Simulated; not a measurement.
# Rh4Si4Nb4, PBEsol with spin-orbit coupling: a self-consistent calculation at fixed positions

Program: an electronic-structure code (development build), plane waves with its own PAW datasets. The cell is strained, with displaced atoms. It was generated, and needn't be a real material.

## Input

Lengths are in Å, energies in eV and positions fractional. Keys for the starting density, mixing and convergence are left out.

```yaml
crystal:
  lattice:
    - [6.400285, 0.055583, 0.055988]
    - [0.03263, 3.834625, -0.030164]
    - [0.063952, -0.058691, 7.354206]
  atoms:
    - { symbol: Rh, position: [0.121422, 0.222805, 0.551937] }
    - { symbol: Rh, position: [0.287705, 0.778911, 0.044196] }
    - { symbol: Rh, position: [0.607248, 0.224272, 0.963397] }
    - { symbol: Rh, position: [0.853612, 0.73908, 0.450288] }
    - { symbol: Si, position: [0.801782, 0.328796, 0.590922] }
    - { symbol: Si, position: [0.722846, 0.763691, 0.138156] }
    - { symbol: Si, position: [0.272627, 0.292284, 0.848908] }
    - { symbol: Si, position: [0.209289, 0.785951, 0.395373] }
    - { symbol: Nb, position: [0.034019, 0.288217, 0.15264] }
    - { symbol: Nb, position: [0.503157, 0.810259, 0.680857] }
    - { symbol: Nb, position: [0.5609, 0.309872, 0.302158] }
    - { symbol: Nb, position: [0.931937, 0.71825, 0.782869] }
kpoints:
  mp_grid: { grid: [3, 5, 3], shift: [0.0, 0.0, 0.0] }
magnetization:
  noncollinear: true
  spin_orbit: true
scf:
  occupations: { method: gaussian, width: 0.0112 }
hamiltonian:
  pseudopotentials: { kind: paw_fr }
  xc: pbesol
basis:
  ecutwfc: 420
```

## Result

- Free energy: -45837.3918 eV per cell, -3819.7826 eV per atom (its zero depends on the PAW datasets)
- Energy extrapolated to zero smearing: -45837.3916 eV per cell
- Valence electrons: 136
- k-points at the start of the run: 23
- Spin: spinor wavefunctions, with every site's spin moment under 0.01 μB

Electrons near each atom are the smooth valence density's integral over a sphere (radii in Å: Rh 1.40, Si 1.40, Nb 1.40). The spheres may overlap, only waves up to 11 Å⁻¹ are summed, and the values aren't ionic charges.

| Atom | Electrons |
|---|---|
| Rh 1 | 17.07 |
| Rh 2 | 16.58 |
| Rh 3 | 16.65 |
| Rh 4 | 17.24 |
| Si 5 | 5.59 |
| Si 6 | 4.03 |
| Si 7 | 4.07 |
| Si 8 | 4.18 |
| Nb 9 | 11.32 |
| Nb 10 | 11.32 |
| Nb 11 | 11.48 |
| Nb 12 | 11.60 |

Long-wave Fourier components of the smooth valence density, as the integral over the cell of the density times exp(-iG·r), in electrons:

| h k l | d, Å | Re | Im |
|---|---|---|---|
| 0 0 1 | 7.353 | -0.32 | 0.83 |
| 1 0 0 | 6.399 | 5.12 | 2.86 |
| 1 0 1 | 4.870 | -19.3 | -7.89 |
| 1 0 -1 | 4.785 | -18.2 | -7.42 |
| 0 1 0 | 3.834 | 1.04 | 0.45 |
| 0 0 2 | 3.676 | 19.7 | -7.08 |
| 0 1 -1 | 3.422 | 11.1 | -8.76 |
| 0 1 1 | 3.377 | -8.29 | 1.30 |
| 1 1 0 | 3.314 | -5.73 | -0.67 |
| 1 -1 0 | 3.264 | -3.19 | -8.60 |
| 1 0 2 | 3.212 | -14.4 | -12.2 |
| 2 0 0 | 3.199 | 9.06 | -9.06 |
| 1 0 -2 | 3.164 | 21.9 | 0.00 |
| 1 1 -1 | 3.027 | 21.8 | 16.8 |

This state isn't known to be the ground state.
